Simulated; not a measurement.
# Yb4In2Ge4, PBE +U: a self-consistent calculation at fixed positions

Program: an electronic-structure code (development build), plane waves with its own PAW datasets. The cell is strained, with displaced atoms. It was generated, and needn't be a real material.

## Input

Lengths are in Å, energies in eV and positions fractional. Keys for the starting density, mixing and convergence are left out.

```yaml
crystal:
  lattice:
    - [6.88848, 0.006312, 0.091628]
    - [0.006312, 6.853699, -0.029568]
    - [0.054767, -0.017673, 4.203394]
  atoms:
    - { symbol: Yb, position: [0.174407, 0.677363, 0.522218] }
    - { symbol: Yb, position: [0.322702, 0.18878, 0.515154] }
    - { symbol: Yb, position: [0.825648, 0.346415, 0.508133] }
    - { symbol: Yb, position: [0.663168, 0.823372, 0.513695] }
    - { symbol: In, position: [0.995829, 0.008771, 0.020523] }
    - { symbol: In, position: [0.494759, 0.52973, 0.009901] }
    - { symbol: Ge, position: [0.359236, 0.888231, 0.9294] }
    - { symbol: Ge, position: [0.132417, 0.365481, 0.020411] }
    - { symbol: Ge, position: [0.646399, 0.129913, 0.969344] }
    - { symbol: Ge, position: [0.852682, 0.635934, 0.000886] }
kpoints:
  mp_grid: { grid: [3, 3, 4], shift: [0.5, 0.5, 0.0] }
magnetization:
  spin_polarized: true
scf:
  occupations: { method: gaussian, width: 0.1627 }
hamiltonian:
  pseudopotentials: { kind: paw }
  xc: pbe
  hubbard: { projectors: atomic, sites: [{ species: Yb, l: f, u_eff: 2.69 }] }
basis:
  ecutwfc: 420
```

## Result

- Free energy: -83557.8262 eV per cell, -8355.7826 eV per atom (its zero depends on the PAW datasets)
- Energy extrapolated to zero smearing: -83557.7943 eV per cell
- Valence electrons: 178
- k-points at the start of the run: 19
- Spin: collinear, with every site's spin moment under 0.01 μB

Electrons near each atom are the smooth valence density's integral over a sphere (radii in Å: Yb 1.40, In 1.40, Ge 1.40). The spheres may overlap, only waves up to 11 Å⁻¹ are summed, and the values aren't ionic charges.

| Atom | Electrons |
|---|---|
| Yb 1 | 22.27 |
| Yb 2 | 22.29 |
| Yb 3 | 22.23 |
| Yb 4 | 22.30 |
| In 5 | 11.72 |
| In 6 | 11.71 |
| Ge 7 | 13.30 |
| Ge 8 | 13.22 |
| Ge 9 | 13.19 |
| Ge 10 | 13.26 |

Long-wave Fourier components of the smooth valence density, as its integral over the cell times exp(-iG·r), in electrons:

| h k l | d, Å | Re | Im |
|---|---|---|---|
| 1 0 0 | 6.887 | -0.54 | 0.05 |
| 0 1 0 | 6.854 | -2.36 | 1.48 |
| 1 1 0 | 4.863 | -20.1 | -4.94 |
| 1 -1 0 | 4.853 | -15.6 | 1.36 |
| 0 0 1 | 4.202 | -14.1 | 11.0 |
| 1 0 1 | 3.630 | 4.52 | -3.58 |
| 0 1 -1 | 3.596 | 7.73 | -5.81 |
| 0 1 1 | 3.569 | 0.26 | 4.14 |
| 1 0 -1 | 3.546 | -0.75 | 7.79 |
| 2 0 0 | 3.443 | -31.6 | -0.88 |
| 0 2 0 | 3.427 | -25.9 | 0.25 |
| 1 -1 1 | 3.216 | 15.7 | -6.62 |
| 1 1 1 | 3.199 | 14.6 | -1.00 |
| 1 1 -1 | 3.160 | 12.1 | 1.10 |

This state isn't known to be the ground state.
